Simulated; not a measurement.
# CNH3, PBE: a self-consistent calculation at fixed positions

Program: an electronic-structure code (development build), plane waves with its own PAW datasets. The system is an isolated atom, molecule or cluster in a periodic box.

## Input

Lengths are in Å, energies in eV and positions fractional. Keys for the starting density, mixing and convergence are left out.

```yaml
crystal:
  lattice:
    - [13.5076, 0.0, 0.0]
    - [0.0, 12.709249, 0.0]
    - [0.0, 0.0, 13.855186]
  atoms:
    - { symbol: C, position: [0.497534815, 0.511710759, 0.540540115] }
    - { symbol: "N", position: [0.486975634, 0.545919131, 0.446593325] }
    - { symbol: H, position: [0.449458294, 0.454080869, 0.566877963] }
    - { symbol: H, position: [0.572757049, 0.535521, 0.583475317] }
    - { symbol: H, position: [0.427242951, 0.529349103, 0.416524683] }
kpoints:
  mp_grid: { grid: [1, 1, 1], shift: [0.0, 0.0, 0.0] }
magnetization:
  spin_polarized: false
scf:
  occupations: { method: fermi_dirac }
  lower_state_search: "off"
hamiltonian:
  pseudopotentials: { kind: paw }
  xc: pbe
basis:
  ecutwfc: 420
```

## Result

- Free energy: -681.3166 eV per cell, -136.2633 eV per atom (its zero depends on the PAW datasets)
- Energy extrapolated to zero smearing: -681.3166 eV per cell
- Valence electrons: 12
- k-points at the start of the run: 1
- Spin: not polarised

Electrons near each atom are the smooth valence density's integral over a sphere (radii in Å: C 1.06, N 1.02, H 0.66). The spheres may overlap, only waves up to 11 Å⁻¹ are summed, and the values aren't ionic charges.

| Atom | Electrons |
|---|---|
| C 1 | 4.37 |
| N 2 | 5.25 |
| H 3 | 0.93 |
| H 4 | 0.73 |
| H 5 | 1.14 |

Long-wave Fourier components of the smooth valence density, as its integral over the cell times exp(-iG·r), in electrons:

| h k l | d, Å | Re | Im |
|---|---|---|---|
| 0 0 1 | 13.855 | -11.0 | -0.35 |
| 1 0 0 | 13.508 | -11.5 | -0.68 |
| 0 1 0 | 12.709 | -11.3 | 1.90 |
| 1 0 1 | 9.672 | 10.2 | 0.99 |
| 1 0 -1 | 9.672 | 10.9 | 0.27 |
| 0 1 1 | 9.366 | 10.9 | -1.45 |
| 0 1 -1 | 9.366 | 9.88 | -2.02 |
| 1 1 0 | 9.256 | 10.9 | -1.18 |
| 1 -1 0 | 9.256 | 10.8 | 2.46 |
| 1 1 1 | 7.697 | -10.1 | 0.65 |
| 1 1 -1 | 7.697 | -9.80 | 1.50 |
| 1 -1 1 | 7.697 | -9.11 | -2.43 |
| 1 -1 -1 | 7.697 | -10.7 | -2.09 |
| 0 0 2 | 6.928 | 8.30 | 0.62 |

This state isn't known to be the ground state.
